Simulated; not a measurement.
# Ge2Cl6Eu2, r2SCAN +U: a self-consistent calculation at fixed positions

Program: an electronic-structure code (development build), plane waves with its own PAW datasets. The cell is a known structure type with other elements put in, at an estimated volume. It was generated, and needn't be a real material.

## Input

Lengths are in Å, energies in eV and positions fractional. Keys for the starting density, mixing and convergence are left out.

```yaml
crystal:
  lattice:
    - [7.80350548, 0.0, 0.0]
    - [0.0, 6.7806875, 0.0]
    - [-1.59406218, 0.0, 5.4371809]
  atoms:
    - { symbol: Ge, position: [0.1205, 0.25, 0.0738] }
    - { symbol: Ge, position: [0.8795, 0.75, 0.9262] }
    - { symbol: Cl, position: [0.1256, 0.25, 0.6761] }
    - { symbol: Cl, position: [0.8744, 0.75, 0.3239] }
    - { symbol: Cl, position: [0.3233, 0.0062, 0.1878] }
    - { symbol: Cl, position: [0.6767, 0.5062, 0.8122] }
    - { symbol: Cl, position: [0.6767, 0.9938, 0.8122] }
    - { symbol: Cl, position: [0.3233, 0.4938, 0.1878] }
    - { symbol: Eu, position: [0.7057, 0.25, 0.3257] }
    - { symbol: Eu, position: [0.2943, 0.75, 0.6743] }
kpoints:
  mp_grid: { grid: [3, 3, 4], shift: [0.0, 0.5, 0.5] }
magnetization:
  spin_polarized: true
scf:
  occupations: { method: fermi_dirac, width: 0.1018 }
hamiltonian:
  pseudopotentials: { kind: paw }
  xc: r2scan
  hubbard:
    projectors: all-electron-ortho-atomic
    sites: [{ species: Eu, l: f, u_eff: 5.57 }]
basis:
  ecutwfc: 500
```

## Result

- Free energy: -32679.3892 eV per cell, -3267.9389 eV per atom (its zero depends on the PAW datasets)
- Energy extrapolated to zero smearing: -32679.3109 eV per cell
- Valence electrons: 104
- k-points at the start of the run: 12
- Spin: collinear
- Total spin moment of the cell: about 15.8 μB

Electrons near each atom are the smooth valence density's integral over a sphere (radii in Å: Ge 1.40, Cl 1.28, Eu 1.40). The spheres may overlap, only waves up to 11 Å⁻¹ are summed, and the values aren't ionic charges. The spin moments are the program's own, from other spheres that don't overlap.

| Atom | Electrons | Spin moment, μB |
|---|---|---|
| Ge 1 | 13.02 | 0.11 |
| Ge 2 | 13.02 | 0.11 |
| Cl 3 | 6.26 | 0.02 |
| Cl 4 | 6.26 | 0.02 |
| Cl 5 | 6.28 | 0.02 |
| Cl 6 | 6.28 | 0.02 |
| Cl 7 | 6.28 | 0.02 |
| Cl 8 | 6.28 | 0.02 |
| Eu 9 | 14.72 | 7.09 |
| Eu 10 | 14.72 | 7.09 |

Long-wave Fourier components of the smooth valence density, as its integral over the cell times exp(-iG·r), in electrons:

| h k l | d, Å | Re | Im |
|---|---|---|---|
| 1 0 0 | 7.488 | 8.37 | 0.00 |
| 0 0 1 | 5.437 | 12.8 | 0.00 |
| 1 0 -1 | 5.141 | 7.58 | 0.00 |
| 1 1 0 | 5.026 | 0.70 | 0.00 |
| 1 -1 0 | 5.026 | -0.70 | 0.00 |
| 0 1 1 | 4.242 | -23.8 | 0.00 |
| 0 1 -1 | 4.242 | 23.8 | 0.00 |
| 1 1 -1 | 4.096 | -26.3 | 0.00 |
| 1 -1 -1 | 4.096 | 26.3 | 0.00 |
| 1 0 1 | 3.908 | 15.1 | 0.00 |
| 2 0 0 | 3.744 | -28.7 | 0.00 |
| 2 0 -1 | 3.592 | 5.27 | 0.00 |
| 0 2 0 | 3.390 | -33.8 | 0.00 |
| 1 1 1 | 3.386 | -15.6 | 0.00 |

This state isn't known to be the ground state.
